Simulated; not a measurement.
# Li4O8W2, r2SCAN: a self-consistent calculation at fixed positions

Program: an electronic-structure code (development build), plane waves with its own PAW datasets. The cell is strained, with displaced atoms. It was generated, and needn't be a real material.

## Input

Lengths are in Å, energies in eV and positions fractional. Keys for the starting density, mixing and convergence are left out.

```yaml
crystal:
  lattice:
    - [5.030528, 3.033557, -0.00499]
    - [4.99813, -2.980409, 0.008136]
    - [0.048826, 0.011289, -5.115758]
  atoms:
    - { symbol: Li, position: [0.190752, 0.452411, 0.786279] }
    - { symbol: Li, position: [0.506814, 0.834462, 0.735326] }
    - { symbol: Li, position: [0.817192, 0.536853, 0.256455] }
    - { symbol: Li, position: [0.52545, 0.14206, 0.327941] }
    - { symbol: O, position: [0.444996, 0.261801, 0.615651] }
    - { symbol: O, position: [0.785296, 0.497265, 0.870591] }
    - { symbol: O, position: [0.530595, 0.723662, 0.407899] }
    - { symbol: O, position: [0.229343, 0.512164, 0.08217] }
    - { symbol: O, position: [0.039464, 0.182403, 0.441137] }
    - { symbol: O, position: [0.789431, 0.972649, 0.041696] }
    - { symbol: O, position: [0.969299, 0.816157, 0.538596] }
    - { symbol: O, position: [0.190095, 0.047054, 0.934621] }
    - { symbol: W, position: [0.885981, 0.154726, 0.737212] }
    - { symbol: W, position: [0.144749, 0.847907, 0.254113] }
kpoints:
  mp_grid: { grid: [4, 4, 4], shift: [0.0, 0.0, 0.0] }
magnetization:
  spin_polarized: false
scf:
  occupations: { method: methfessel_paxton, width: 0.0277 }
  lower_state_search: "off"
hamiltonian:
  pseudopotentials: { kind: paw }
  xc: r2scan
basis:
  ecutwfc: 500
```

## Result

- Free energy: -26169.1885 eV per cell, -1869.2277 eV per atom (its zero depends on the PAW datasets)
- Energy extrapolated to zero smearing: -26169.1885 eV per cell
- Valence electrons: 88
- k-points at the start of the run: 36
- Spin: not polarised

Electrons near each atom are the smooth valence density's integral over a sphere (radii in Å: Li 1.40, O 0.95, W 1.40). The spheres may overlap, only waves up to 11 Å⁻¹ are summed, and the values aren't ionic charges.

| Atom | Electrons |
|---|---|
| Li 1 | 5.18 |
| Li 2 | 3.66 |
| Li 3 | 3.75 |
| Li 4 | 4.11 |
| O 5 | 5.66 |
| O 6 | 5.67 |
| O 7 | 5.64 |
| O 8 | 5.65 |
| O 9 | 5.89 |
| O 10 | 5.66 |
| O 11 | 5.82 |
| O 12 | 5.79 |
| W 13 | 13.07 |
| W 14 | 12.75 |

Long-wave Fourier components of the smooth valence density, as its integral over the cell times exp(-iG·r), in electrons:

| h k l | d, Å | Re | Im |
|---|---|---|---|
| 1 0 0 | 5.182 | 16.7 | -1.97 |
| 0 1 0 | 5.133 | 12.8 | -0.50 |
| 0 0 1 | 5.116 | -2.30 | 2.30 |
| 1 1 0 | 5.014 | 15.1 | -2.04 |
| 1 0 1 | 3.656 | -6.73 | -0.09 |
| 0 1 1 | 3.625 | 13.1 | -0.74 |
| 1 0 -1 | 3.625 | 13.6 | -1.36 |
| 0 1 -1 | 3.622 | -19.4 | 0.78 |
| 1 1 1 | 3.597 | 1.51 | -0.34 |
| 1 1 -1 | 3.564 | -4.39 | 3.54 |
| 1 -1 0 | 3.007 | 5.95 | 1.25 |
| 2 1 0 | 2.935 | 18.0 | -3.34 |
| 1 2 0 | 2.909 | 11.4 | 1.15 |
| 1 -1 1 | 2.597 | -7.79 | 3.65 |

This state isn't known to be the ground state.
